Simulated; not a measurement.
# ZnRb2Cl6, PBE: a self-consistent calculation at fixed positions

Program: an electronic-structure code (development build), plane waves with its own PAW datasets. The cell is a known structure type with other elements put in, then strained and with its atoms displaced. It was generated, and needn't be a real material.

## Input

Lengths are in Å, energies in eV and positions fractional. Keys for the starting density, mixing and convergence are left out.

```yaml
crystal:
  lattice:
    - [0.320024, 5.195464, 4.989239]
    - [5.339097, 0.302276, 5.006988]
    - [5.254245, 5.128361, 0.387128]
  atoms:
    - { symbol: Zn, position: [0.004366, 0.008684, 0.985694] }
    - { symbol: Rb, position: [0.260732, 0.272161, 0.220764] }
    - { symbol: Rb, position: [0.763358, 0.755297, 0.753196] }
    - { symbol: Cl, position: [0.786512, 0.242079, 0.184586] }
    - { symbol: Cl, position: [0.20915, 0.773338, 0.226172] }
    - { symbol: Cl, position: [0.21896, 0.805261, 0.773494] }
    - { symbol: Cl, position: [0.794483, 0.193703, 0.798782] }
    - { symbol: Cl, position: [0.208778, 0.205376, 0.794255] }
    - { symbol: Cl, position: [0.788503, 0.793697, 0.194916] }
kpoints:
  mp_grid: { grid: [3, 3, 3], shift: [0.0, 0.0, 0.5] }
magnetization:
  spin_polarized: false
scf:
  occupations: { method: fermi_dirac }
  lower_state_search: "off"
hamiltonian:
  pseudopotentials: { kind: paw }
  xc: pbe
basis:
  ecutwfc: 420
```

## Result

- Free energy: -16336.7336 eV per cell, -1815.1926 eV per atom (its zero depends on the PAW datasets)
- Energy extrapolated to zero smearing: -16336.6077 eV per cell
- Valence electrons: 72
- k-points at the start of the run: 14
- Spin: not polarised

Electrons near each atom are the smooth valence density's integral over a sphere (radii in Å: Zn 1.40, Rb 1.40, Cl 1.28). The spheres may overlap, only waves up to 11 Å⁻¹ are summed, and the values aren't ionic charges.

| Atom | Electrons |
|---|---|
| Zn 1 | 13.14 |
| Rb 2 | 7.45 |
| Rb 3 | 7.45 |
| Cl 4 | 6.25 |
| Cl 5 | 6.23 |
| Cl 6 | 6.31 |
| Cl 7 | 6.38 |
| Cl 8 | 6.41 |
| Cl 9 | 6.28 |

Long-wave Fourier components of the smooth valence density, as its integral over the cell times exp(-iG·r), in electrons:

| h k l | d, Å | Re | Im |
|---|---|---|---|
| 1 1 1 | 6.139 | 18.5 | 0.16 |
| 0 1 0 | 5.662 | 18.0 | -0.50 |
| 1 0 0 | 5.645 | 19.0 | -0.40 |
| 0 0 1 | 5.523 | 21.0 | 1.36 |
| 0 1 1 | 5.120 | 9.39 | 1.28 |
| 1 0 1 | 4.997 | 9.50 | 3.15 |
| 1 1 0 | 4.783 | 9.70 | 0.30 |
| 1 1 2 | 3.653 | 12.5 | 1.37 |
| 1 2 1 | 3.642 | 12.5 | -0.05 |
| 2 1 1 | 3.588 | 12.5 | -2.66 |
| 1 -1 0 | 3.504 | 12.1 | 0.21 |
| 1 0 -1 | 3.365 | 12.1 | -0.75 |
| 0 1 -1 | 3.337 | 11.8 | -6.15 |
| 1 2 2 | 3.195 | 7.42 | 0.71 |

This state isn't known to be the ground state.
